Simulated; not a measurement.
# Ce4Co2ReGe4, r2SCAN: a self-consistent calculation at fixed positions

Program: an electronic-structure code (development build), plane waves with its own PAW datasets. The cell is a slab in vacuum. It was generated, and needn't be a real material.

## Input

Lengths are in Å, energies in eV and positions fractional. Keys for the starting density, mixing and convergence are left out.

```yaml
crystal:
  lattice:
    - [4.209418, 0.0, 0.0]
    - [-0.010883, 7.213984, 0.0]
    - [0.0, 0.0, 23.25781721]
  atoms:
    - { symbol: Ce, position: [0.975419, 0.822341, 0.5409539] }
    - { symbol: Ce, position: [0.526822, 0.851657, 0.42446389] }
    - { symbol: Ce, position: [0.498394, 0.352752, 0.37770069] }
    - { symbol: Ce, position: [0.96829, 0.407056, 0.59263575] }
    - { symbol: Co, position: [0.981652, 0.486905, 0.47005809] }
    - { symbol: Co, position: [0.503909, 0.174962, 0.50927207] }
    - { symbol: Re, position: [0.501607, 0.681188, 0.63453148] }
    - { symbol: Ge, position: [0.00066, 0.63896, 0.36546852] }
    - { symbol: Ge, position: [0.505655, 0.032229, 0.59959099] }
    - { symbol: Ge, position: [0.011114, 0.190957, 0.46360963] }
    - { symbol: Ge, position: [0.491507, 0.540757, 0.52000161] }
kpoints:
  mp_grid: { grid: [4, 3, 1], shift: [0.5, 0.5, 0.0] }
magnetization:
  spin_polarized: false
scf:
  occupations: { method: fermi_dirac, width: 0.0343 }
  lower_state_search: standard
hamiltonian:
  pseudopotentials: { kind: paw }
  xc: r2scan
efield:
  axis: 3
  dipole_correction: true
basis:
  ecutwfc: 500
```

## Result

- Free energy: -64711.8851 eV per cell, -5882.8986 eV per atom (its zero depends on the PAW datasets)
- Energy extrapolated to zero smearing: -64711.8467 eV per cell
- Valence electrons: 153
- k-points at the start of the run: 6
- Spin: not polarised

Electrons near each atom are the smooth valence density's integral over a sphere (radii in Å: Ce 1.40, Co 1.39, Re 1.40, Ge 1.40). The spheres may overlap, only waves up to 11 Å⁻¹ are summed, and the values aren't ionic charges.

| Atom | Electrons |
|---|---|
| Ce 1 | 9.42 |
| Ce 2 | 9.31 |
| Ce 3 | 9.31 |
| Ce 4 | 9.37 |
| Co 5 | 17.02 |
| Co 6 | 16.80 |
| Re 7 | 13.38 |
| Ge 8 | 13.01 |
| Ge 9 | 13.00 |
| Ge 10 | 13.35 |
| Ge 11 | 13.29 |

Long-wave Fourier components of the smooth valence density, as its integral over the cell times exp(-iG·r), in electrons:

| h k l | d, Å | Re | Im |
|---|---|---|---|
| 0 0 1 | 23.258 | -131 | 1.18 |
| 0 0 2 | 11.629 | 79.3 | -2.42 |
| 0 0 3 | 7.753 | -26.3 | 2.98 |
| 0 1 0 | 7.214 | -21.8 | -1.12 |
| 0 1 1 | 6.890 | 13.4 | 14.4 |
| 0 1 -1 | 6.890 | 20.5 | -2.39 |
| 0 1 2 | 6.130 | -1.19 | -28.9 |
| 0 1 -2 | 6.130 | -11.4 | -4.65 |
| 0 0 4 | 5.814 | -2.82 | -1.64 |
| 0 1 3 | 5.281 | -6.13 | 34.5 |
| 0 1 -3 | 5.281 | 3.05 | 15.4 |
| 0 0 5 | 4.652 | 2.44 | -2.31 |
| 0 1 4 | 4.527 | 4.51 | -27.4 |
| 0 1 -4 | 4.527 | -3.44 | -21.2 |

This state isn't known to be the ground state.
